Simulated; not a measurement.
# Sn2Ge2Ag2, PBE: a self-consistent calculation at fixed positions

Program: an electronic-structure code (development build), plane waves with its own PAW datasets. The cell is a known structure type with other elements put in, then strained and with its atoms displaced. It was generated, and needn't be a real material.

## Input

Lengths are in Å, energies in eV and positions fractional. Keys for the starting density, mixing and convergence are left out.

```yaml
crystal:
  lattice:
    - [4.3505, -0.00527, -0.001838]
    - [-2.179814, 3.768499, 0.003307]
    - [-0.002867, 0.004304, 6.787278]
  atoms:
    - { symbol: Sn, position: [0.317123, 0.659792, 0.266428] }
    - { symbol: Sn, position: [0.654813, 0.318944, 0.779688] }
    - { symbol: Ge, position: [0.973623, 0.979365, 0.987794] }
    - { symbol: Ge, position: [0.03882, 0.038182, 0.48645] }
    - { symbol: Ag, position: [0.326725, 0.675343, 0.676816] }
    - { symbol: Ag, position: [0.669673, 0.337538, 0.184153] }
kpoints:
  mp_grid: { grid: [5, 5, 3], shift: [0.0, 0.0, 0.0] }
magnetization:
  spin_polarized: false
scf:
  occupations: { method: methfessel_paxton, width: 0.0311 }
  lower_state_search: "off"
hamiltonian:
  pseudopotentials: { kind: paw }
  xc: pbe
basis:
  ecutwfc: 420
```

## Result

- Free energy: -35816.4071 eV per cell, -5969.4012 eV per atom (its zero depends on the PAW datasets)
- Energy extrapolated to zero smearing: -35816.4072 eV per cell
- Valence electrons: 94
- k-points at the start of the run: 38
- Spin: not polarised

Electrons near each atom are the smooth valence density's integral over a sphere (radii in Å: Sn 1.40, Ge 1.40, Ag 1.40). The spheres may overlap, only waves up to 11 Å⁻¹ are summed, and the values aren't ionic charges.

| Atom | Electrons |
|---|---|
| Sn 1 | 12.52 |
| Sn 2 | 12.47 |
| Ge 3 | 12.82 |
| Ge 4 | 12.82 |
| Ag 5 | 18.39 |
| Ag 6 | 18.42 |

Long-wave Fourier components of the smooth valence density, as its integral over the cell times exp(-iG·r), in electrons:

| h k l | d, Å | Re | Im |
|---|---|---|---|
| 0 0 1 | 6.787 | 0.30 | -0.59 |
| 1 -1 0 | 3.771 | -4.19 | -0.68 |
| 0 1 0 | 3.766 | -2.11 | -1.22 |
| 1 0 0 | 3.763 | -1.91 | -1.81 |
| 0 0 2 | 3.394 | -14.4 | -12.5 |
| 1 -1 -1 | 3.298 | 6.27 | -10.7 |
| 0 1 1 | 3.295 | -6.43 | -6.46 |
| 1 -1 1 | 3.295 | -5.36 | -11.9 |
| 1 0 -1 | 3.291 | -6.21 | 17.3 |
| 0 1 -1 | 3.291 | 6.20 | -10.4 |
| 1 0 1 | 3.291 | 5.75 | 15.3 |
| 1 -1 -2 | 2.524 | 30.5 | -8.54 |
| 0 1 2 | 2.523 | 32.0 | 8.64 |
| 1 -1 2 | 2.521 | 32.5 | 10.9 |

This state isn't known to be the ground state.
